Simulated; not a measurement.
# S8Cs2Bi4Ni2, a composed functional: a self-consistent calculation at fixed positions

Program: an electronic-structure code (development build), plane waves with its own PAW datasets. The cell is a known structure type with other elements put in, at an estimated volume. It was generated, and needn't be a real material.

## Input

Lengths are in Å, energies in eV and positions fractional. Keys for the starting density, mixing and convergence are left out.

```yaml
crystal:
  lattice:
    - [4.03962, 0.0, 0.0]
    - [2.01981, -7.047764, 0.0]
    - [0.0, 0.0, -14.44861]
  atoms:
    - { symbol: S, position: [0.2542, 0.4916, 0.6383] }
    - { symbol: S, position: [0.7458, 0.5084, 0.1383] }
    - { symbol: Cs, position: [0.1073, 0.7854, 0.0] }
    - { symbol: Cs, position: [0.8927, 0.2146, 0.5] }
    - { symbol: S, position: [0.0059, 0.9882, 0.7649] }
    - { symbol: S, position: [0.9941, 0.0118, 0.2649] }
    - { symbol: S, position: [0.2576, 0.4848, 0.3566] }
    - { symbol: S, position: [0.7424, 0.5152, 0.8566] }
    - { symbol: Bi, position: [0.37843, 0.24314, 0.81339] }
    - { symbol: Bi, position: [0.62157, 0.75686, 0.31339] }
    - { symbol: Bi, position: [0.64671, 0.70658, 0.70381] }
    - { symbol: Bi, position: [0.35329, 0.29342, 0.20381] }
    - { symbol: S, position: [0.4147, 0.1706, 0.9883] }
    - { symbol: S, position: [0.5853, 0.8294, 0.4883] }
    - { symbol: Ni, position: [0.1556, 0.6888, 0.5101] }
    - { symbol: Ni, position: [0.8444, 0.3112, 0.0101] }
kpoints:
  mp_grid: { grid: [5, 3, 2], shift: [0.5, 0.0, 0.0] }
magnetization:
  spin_polarized: false
scf:
  occupations: { method: cold, width: 0.0512 }
  lower_state_search: "off"
hamiltonian:
  pseudopotentials: { kind: paw }
  xc: { exchange: pbe, correlation: pbe }
basis:
  ecutwfc: 420
```

## Result

- Free energy: -79831.0631 eV per cell, -4989.4414 eV per atom (its zero depends on the PAW datasets)
- Energy extrapolated to zero smearing: -79831.0610 eV per cell
- Valence electrons: 162
- k-points at the start of the run: 16
- Spin: not polarised

Electrons near each atom are the smooth valence density's integral over a sphere (radii in Å: S 1.32, Cs 1.40, Bi 1.40, Ni 1.38). The spheres may overlap, only waves up to 11 Å⁻¹ are summed, and the values aren't ionic charges.

| Atom | Electrons |
|---|---|
| S 1 | 5.35 |
| S 2 | 5.35 |
| Cs 3 | 6.71 |
| Cs 4 | 6.71 |
| S 5 | 5.26 |
| S 6 | 5.26 |
| S 7 | 5.32 |
| S 8 | 5.32 |
| Bi 9 | 12.66 |
| Bi 10 | 12.66 |
| Bi 11 | 12.67 |
| Bi 12 | 12.67 |
| S 13 | 5.41 |
| S 14 | 5.41 |
| Ni 15 | 17.61 |
| Ni 16 | 17.61 |

Long-wave Fourier components of the smooth valence density, as its integral over the cell times exp(-iG·r), in electrons:

| h k l | d, Å | Re | Im |
|---|---|---|---|
| 0 0 2 | 7.224 | 4.02 | 3.44 |
| 0 1 0 | 7.048 | -20.8 | 0.00 |
| 0 1 1 | 6.334 | -2.48 | -42.2 |
| 0 1 -1 | 6.334 | 2.48 | -42.2 |
| 0 1 2 | 5.045 | -6.00 | 8.05 |
| 0 1 -2 | 5.045 | -6.00 | -8.05 |
| 0 1 3 | 3.976 | 1.52 | 6.97 |
| 0 1 -3 | 3.976 | -1.52 | 6.97 |
| 1 0 0 | 3.883 | -1.44 | 0.00 |
| 1 1 0 | 3.883 | -1.44 | 0.00 |
| 1 0 1 | 3.750 | -0.41 | 15.1 |
| 1 0 -1 | 3.750 | 0.41 | 15.1 |
| 1 1 1 | 3.750 | 0.41 | -15.2 |
| 1 1 -1 | 3.750 | -0.41 | -15.2 |

This state isn't known to be the ground state.
